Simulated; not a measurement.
# Zn2Na2P2, PBEsol: a self-consistent calculation at fixed positions

Program: an electronic-structure code (development build), plane waves with its own PAW datasets. The cell is a known structure type with other elements put in, at an estimated volume. It was generated, and needn't be a real material.

## Input

Lengths are in Å, energies in eV and positions fractional. Keys for the starting density, mixing and convergence are left out.

```yaml
crystal:
  lattice:
    - [4.197551, 0.0, 0.0]
    - [0.0, 4.197551, 0.0]
    - [0.0, 0.0, 7.081003]
  atoms:
    - { symbol: Zn, position: [0.75, 0.25, 0.5] }
    - { symbol: Zn, position: [0.25, 0.75, 0.5] }
    - { symbol: Na, position: [0.25, 0.25, 0.153] }
    - { symbol: Na, position: [0.75, 0.75, 0.847] }
    - { symbol: P, position: [0.25, 0.25, 0.721] }
    - { symbol: P, position: [0.75, 0.75, 0.279] }
kpoints:
  mp_grid: { grid: [4, 4, 3], shift: [0.0, 0.0, 0.5] }
magnetization:
  spin_polarized: false
scf:
  occupations: { method: gaussian, width: 0.0268 }
  lower_state_search: "off"
hamiltonian:
  pseudopotentials: { kind: paw }
  xc: pbesol
basis:
  ecutwfc: 420
```

## Result

- Free energy: -10995.5623 eV per cell, -1832.5937 eV per atom (its zero depends on the PAW datasets)
- Energy extrapolated to zero smearing: -10995.5623 eV per cell
- Valence electrons: 52
- k-points at the start of the run: 12
- Spin: not polarised

Electrons near each atom are the smooth valence density's integral over a sphere (radii in Å: Zn 1.40, Na 1.40, P 1.39). The spheres may overlap, only waves up to 11 Å⁻¹ are summed, and the values aren't ionic charges.

| Atom | Electrons |
|---|---|
| Zn 1 | 11.18 |
| Zn 2 | 11.18 |
| Na 3 | 8.24 |
| Na 4 | 8.24 |
| P 5 | 4.42 |
| P 6 | 4.42 |

Long-wave Fourier components of the smooth valence density, as its integral over the cell times exp(-iG·r), in electrons:

| h k l | d, Å | Re | Im |
|---|---|---|---|
| 0 0 1 | 7.081 | -14.2 | 0.00 |
| 0 1 1 | 3.611 | -6.64 | 0.00 |
| 0 1 -1 | 3.611 | 6.64 | 0.00 |
| 1 0 1 | 3.611 | -6.64 | 0.00 |
| 1 0 -1 | 3.611 | 6.64 | 0.00 |
| 0 0 2 | 3.541 | 8.69 | 0.00 |
| 1 1 1 | 2.737 | -22.8 | 0.00 |
| 1 1 -1 | 2.737 | -22.8 | 0.00 |
| 1 -1 1 | 2.737 | 22.8 | 0.00 |
| 1 -1 -1 | 2.737 | 22.8 | 0.00 |
| 0 1 2 | 2.706 | -12.9 | 0.00 |
| 0 1 -2 | 2.706 | 12.9 | 0.00 |
| 1 0 2 | 2.706 | -12.9 | 0.00 |
| 1 0 -2 | 2.706 | 12.9 | 0.00 |

This state isn't known to be the ground state.
